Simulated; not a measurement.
# FeNi, r2SCAN: a self-consistent calculation at fixed positions

Program: an electronic-structure code (development build), plane waves with its own PAW datasets. The cell is a known structure type with other elements put in, at an estimated volume. It was generated, and needn't be a real material.

## Input

Lengths are in Å, energies in eV and positions fractional. Keys for the starting density, mixing and convergence are left out.

```yaml
crystal:
  lattice:
    - [2.763482, 0.0, 0.0]
    - [0.0, 2.763482, 0.0]
    - [0.0, 0.0, 2.763482]
  atoms:
    - { symbol: Fe, position: [0.0, 0.0, 0.0] }
    - { symbol: Ni, position: [0.5, 0.5, 0.5] }
kpoints:
  mp_grid: { grid: [6, 6, 6], shift: [0.5, 0.5, 0.5] }
magnetization:
  spin_polarized: false
scf:
  occupations: { method: gaussian, width: 0.0372 }
  lower_state_search: "off"
hamiltonian:
  pseudopotentials: { kind: paw }
  xc: r2scan
basis:
  ecutwfc: 500
```

## Result

- Free energy: -10329.7549 eV per cell, -5164.8774 eV per atom (its zero depends on the PAW datasets)
- Energy extrapolated to zero smearing: -10329.7549 eV per cell
- Valence electrons: 34
- k-points at the start of the run: 10
- Spin: not polarised

Electrons near each atom are the smooth valence density's integral over a sphere (radii in Å: Fe 1.40, Ni 1.38). The spheres may overlap, only waves up to 11 Å⁻¹ are summed, and the values aren't ionic charges.

| Atom | Electrons |
|---|---|
| Fe 1 | 16.06 |
| Ni 2 | 18.12 |

Long-wave Fourier components of the smooth valence density, as the integral over the cell of the density times exp(-iG·r), in electrons:

| h k l | d, Å | Re | Im |
|---|---|---|---|
| 0 0 1 | 2.764 | -2.18 | 0.00 |
| 0 1 0 | 2.764 | -2.18 | 0.00 |
| 1 0 0 | 2.764 | -2.18 | 0.00 |
| 0 1 1 | 1.954 | 18.4 | 0.00 |
| 0 1 -1 | 1.954 | 18.4 | 0.00 |
| 1 0 1 | 1.954 | 18.4 | 0.00 |
| 1 0 -1 | 1.954 | 18.4 | 0.00 |
| 1 1 0 | 1.954 | 18.4 | 0.00 |
| 1 -1 0 | 1.954 | 18.4 | 0.00 |
| 1 1 1 | 1.595 | -1.94 | 0.00 |
| 1 1 -1 | 1.595 | -1.94 | 0.00 |
| 1 -1 1 | 1.595 | -1.94 | 0.00 |
| 1 -1 -1 | 1.595 | -1.94 | 0.00 |
| 0 0 2 | 1.382 | 12.2 | 0.00 |

This state isn't known to be the ground state. Spin polarisation was switched off, and a magnetic state may lie much lower.
